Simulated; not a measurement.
# O8Cd4Sn2, BLYP: a self-consistent calculation at fixed positions

Program: an electronic-structure code (development build), plane waves with its own PAW datasets. The cell matches entry 1522049 of the Crystallography Open Database, at 1.015 times its volume per atom.

## Input

Lengths are in Å, energies in eV and positions fractional. Keys for the starting density, mixing and convergence are left out.

```yaml
crystal:
  lattice:
    - [5.573738, 0.0, 0.0]
    - [0.0, 9.937455, 0.0]
    - [0.0, 0.0, 3.20897]
  atoms:
    - { symbol: O, position: [0.37, 0.31, 0.0] }
    - { symbol: O, position: [0.63, 0.69, 0.0] }
    - { symbol: O, position: [0.87, 0.19, 0.0] }
    - { symbol: O, position: [0.13, 0.81, 0.0] }
    - { symbol: Cd, position: [0.058, 0.32, 0.5] }
    - { symbol: Cd, position: [0.942, 0.68, 0.5] }
    - { symbol: Cd, position: [0.558, 0.18, 0.5] }
    - { symbol: Cd, position: [0.442, 0.82, 0.5] }
    - { symbol: Sn, position: [0.0, 0.0, 0.0] }
    - { symbol: Sn, position: [0.5, 0.5, 0.0] }
    - { symbol: O, position: [0.21, 0.05, 0.5] }
    - { symbol: O, position: [0.79, 0.95, 0.5] }
    - { symbol: O, position: [0.71, 0.45, 0.5] }
    - { symbol: O, position: [0.29, 0.55, 0.5] }
kpoints:
  mp_grid: { grid: [3, 2, 6], shift: [0.5, 0.0, 0.0] }
magnetization:
  spin_polarized: false
scf:
  occupations: { method: fermi_dirac }
  lower_state_search: "off"
hamiltonian:
  pseudopotentials: { kind: paw }
  xc: blyp
basis:
  ecutwfc: 420
```

## Result

- Free energy: -49713.3180 eV per cell, -3550.9513 eV per atom (its zero depends on the PAW datasets)
- Energy extrapolated to zero smearing: -49713.3177 eV per cell
- Valence electrons: 156
- k-points at the start of the run: 16
- Spin: not polarised

Electrons near each atom are the smooth valence density's integral over a sphere (radii in Å: O 0.95, Cd 1.40, Sn 1.40). The spheres may overlap, only waves up to 11 Å⁻¹ are summed, and the values aren't ionic charges.

| Atom | Electrons |
|---|---|
| O 1 | 5.70 |
| O 2 | 5.70 |
| O 3 | 5.70 |
| O 4 | 5.70 |
| Cd 5 | 18.66 |
| Cd 6 | 18.66 |
| Cd 7 | 18.66 |
| Cd 8 | 18.66 |
| Sn 9 | 12.92 |
| Sn 10 | 12.92 |
| O 11 | 5.74 |
| O 12 | 5.74 |
| O 13 | 5.74 |
| O 14 | 5.74 |

Long-wave Fourier components of the smooth valence density, as its integral over the cell times exp(-iG·r), in electrons:

| h k l | d, Å | Re | Im |
|---|---|---|---|
| 0 2 0 | 4.969 | -19.6 | 0.00 |
| 1 1 0 | 4.861 | 5.68 | 0.00 |
| 1 -1 0 | 4.861 | 5.68 | 0.00 |
| 1 2 0 | 3.709 | 15.2 | 0.00 |
| 1 -2 0 | 3.709 | -15.2 | 0.00 |
| 0 0 1 | 3.209 | -39.3 | 0.00 |
| 1 3 0 | 2.848 | 54.2 | 0.00 |
| 1 -3 0 | 2.848 | 54.2 | 0.00 |
| 2 0 0 | 2.787 | 37.1 | 0.00 |
| 0 2 1 | 2.696 | 20.6 | 0.00 |
| 0 2 -1 | 2.696 | 20.6 | 0.00 |
| 2 1 0 | 2.683 | -17.0 | 0.00 |
| 2 -1 0 | 2.683 | 17.0 | 0.00 |
| 1 1 1 | 2.678 | 34.8 | 0.00 |

This state isn't known to be the ground state.
